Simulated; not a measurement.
# Li2P2H4O4, r2SCAN: a self-consistent calculation at fixed positions

Program: an electronic-structure code (development build), plane waves with its own PAW datasets. The cell is a slab in vacuum. It was generated, and needn't be a real material.

## Input

Lengths are in Å, energies in eV and positions fractional. Keys for the starting density, mixing and convergence are left out.

```yaml
crystal:
  lattice:
    - [6.696278, 0.0, 0.0]
    - [0.112677, -5.233154, 0.0]
    - [0.0, 0.0, 14.768287]
  atoms:
    - { symbol: Li, position: [0.208751, 0.199849, 0.26488] }
    - { symbol: Li, position: [0.221351, 0.720712, 0.263592] }
    - { symbol: P, position: [0.85498, 0.485389, 0.158771] }
    - { symbol: P, position: [0.347395, 0.951369, 0.086557] }
    - { symbol: H, position: [0.726221, 0.644899, 0.176139] }
    - { symbol: H, position: [0.466165, 0.148944, 0.059987] }
    - { symbol: H, position: [0.47419, 0.774585, 0.063315] }
    - { symbol: H, position: [0.715258, 0.280329, 0.170612] }
    - { symbol: O, position: [0.037781, 0.455893, 0.212557] }
    - { symbol: O, position: [0.161338, 0.9591, 0.026161] }
    - { symbol: O, position: [0.888292, 0.460652, 0.058135] }
    - { symbol: O, position: [0.316377, 0.959899, 0.183914] }
kpoints:
  mp_grid: { grid: [3, 4, 1], shift: [0.5, 0.0, 0.0] }
magnetization:
  spin_polarized: false
scf:
  occupations: { method: methfessel_paxton, width: 0.1152 }
  lower_state_search: "off"
hamiltonian:
  pseudopotentials: { kind: paw }
  xc: r2scan
basis:
  ecutwfc: 500
```

## Result

- Free energy: -4266.6583 eV per cell, -355.5549 eV per atom (its zero depends on the PAW datasets)
- Energy extrapolated to zero smearing: -4266.6608 eV per cell
- Valence electrons: 44
- k-points at the start of the run: 7
- Spin: not polarised

Electrons near each atom are the smooth valence density's integral over a sphere (radii in Å: Li 1.40, P 1.39, H 0.66, O 0.95). The spheres may overlap, only waves up to 11 Å⁻¹ are summed, and the values aren't ionic charges.

| Atom | Electrons |
|---|---|
| Li 1 | 3.14 |
| Li 2 | 3.05 |
| P 3 | 8.29 |
| P 4 | 8.24 |
| H 5 | 0.95 |
| H 6 | 0.81 |
| H 7 | 0.88 |
| H 8 | 0.76 |
| O 9 | 5.99 |
| O 10 | 5.79 |
| O 11 | 5.81 |
| O 12 | 6.04 |

Long-wave Fourier components of the smooth valence density, as its integral over the cell times exp(-iG·r), in electrons:

| h k l | d, Å | Re | Im |
|---|---|---|---|
| 0 0 1 | 14.768 | 24.7 | -28.7 |
| 0 0 2 | 7.384 | -3.54 | -22.2 |
| 1 0 0 | 6.695 | 10.1 | -11.0 |
| 1 0 1 | 6.098 | -2.54 | -10.2 |
| 1 0 -1 | 6.098 | 12.8 | 2.22 |
| 0 1 0 | 5.233 | 0.15 | 0.58 |
| 1 0 2 | 4.960 | -2.56 | 0.53 |
| 1 0 -2 | 4.960 | 0.81 | 6.57 |
| 0 1 1 | 4.933 | 2.09 | 3.49 |
| 0 1 -1 | 4.933 | 2.67 | -1.47 |
| 0 0 3 | 4.923 | -4.73 | -2.00 |
| 0 1 2 | 4.270 | 5.38 | 1.86 |
| 0 1 -2 | 4.270 | 4.69 | 0.78 |
| 1 1 0 | 4.167 | -7.89 | -19.6 |

This state isn't known to be the ground state.
